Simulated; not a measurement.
# Ni2Si2Yb, a composed functional: a self-consistent calculation at fixed positions

Program: an electronic-structure code (development build), plane waves with its own PAW datasets. The cell is strained, with displaced atoms. It was generated, and needn't be a real material.

## Input

Lengths are in Å, energies in eV and positions fractional. Keys for the starting density, mixing and convergence are left out.

```yaml
crystal:
  lattice:
    - [-0.038093, 3.907404, -0.067303]
    - [4.000729, -0.038093, 0.014309]
    - [1.963866, 2.01674, -4.841841]
  atoms:
    - { symbol: Ni, position: [0.741743, 0.249887, 0.513079] }
    - { symbol: Ni, position: [0.242427, 0.730661, 0.520401] }
    - { symbol: Si, position: [0.381329, 0.369847, 0.24502] }
    - { symbol: Si, position: [0.622325, 0.618803, 0.754101] }
    - { symbol: Yb, position: [0.992379, 0.985064, 0.002592] }
kpoints:
  mp_grid: { grid: [5, 5, 4], shift: [0.5, 0.5, 0.0] }
magnetization:
  spin_polarized: false
scf:
  occupations: { method: fermi_dirac }
  lower_state_search: "off"
hamiltonian:
  pseudopotentials: { kind: paw }
  xc: { exchange: { rpbe: 0.4, b88: 0.6 }, correlation: pbesol }
basis:
  ecutwfc: 420
```

## Result

- Free energy: -26822.8069 eV per cell, -5364.5614 eV per atom (its zero depends on the PAW datasets)
- Energy extrapolated to zero smearing: -26822.7028 eV per cell
- Valence electrons: 68
- k-points at the start of the run: 51
- Spin: not polarised

Electrons near each atom are the smooth valence density's integral over a sphere (radii in Å: Ni 1.38, Si 1.40, Yb 1.40). The spheres may overlap, only waves up to 11 Å⁻¹ are summed, and the values aren't ionic charges.

| Atom | Electrons |
|---|---|
| Ni 1 | 17.95 |
| Ni 2 | 17.96 |
| Si 3 | 3.66 |
| Si 4 | 3.85 |
| Yb 5 | 22.11 |

Long-wave Fourier components of the smooth valence density, as its integral over the cell times exp(-iG·r), in electrons:

| h k l | d, Å | Re | Im |
|---|---|---|---|
| 0 0 1 | 4.813 | -11.5 | 3.05 |
| 0 1 0 | 3.703 | 13.9 | 1.53 |
| 0 1 1 | 3.685 | 16.8 | 1.27 |
| 1 0 1 | 3.663 | 16.5 | 0.56 |
| 1 0 0 | 3.576 | 15.6 | 0.90 |
| 1 -1 0 | 2.821 | -8.82 | -0.52 |
| 1 1 1 | 2.768 | -9.02 | 1.85 |
| 1 0 2 | 2.522 | 14.2 | 0.41 |
| 0 1 -1 | 2.511 | 17.3 | 1.98 |
| 0 1 2 | 2.495 | 14.8 | 0.97 |
| 1 -1 1 | 2.466 | 38.5 | -3.72 |
| 1 0 -1 | 2.439 | 14.3 | 0.82 |
| 1 1 2 | 2.420 | 38.1 | -0.86 |
| 0 0 2 | 2.407 | 36.6 | -5.49 |

This state isn't known to be the ground state.
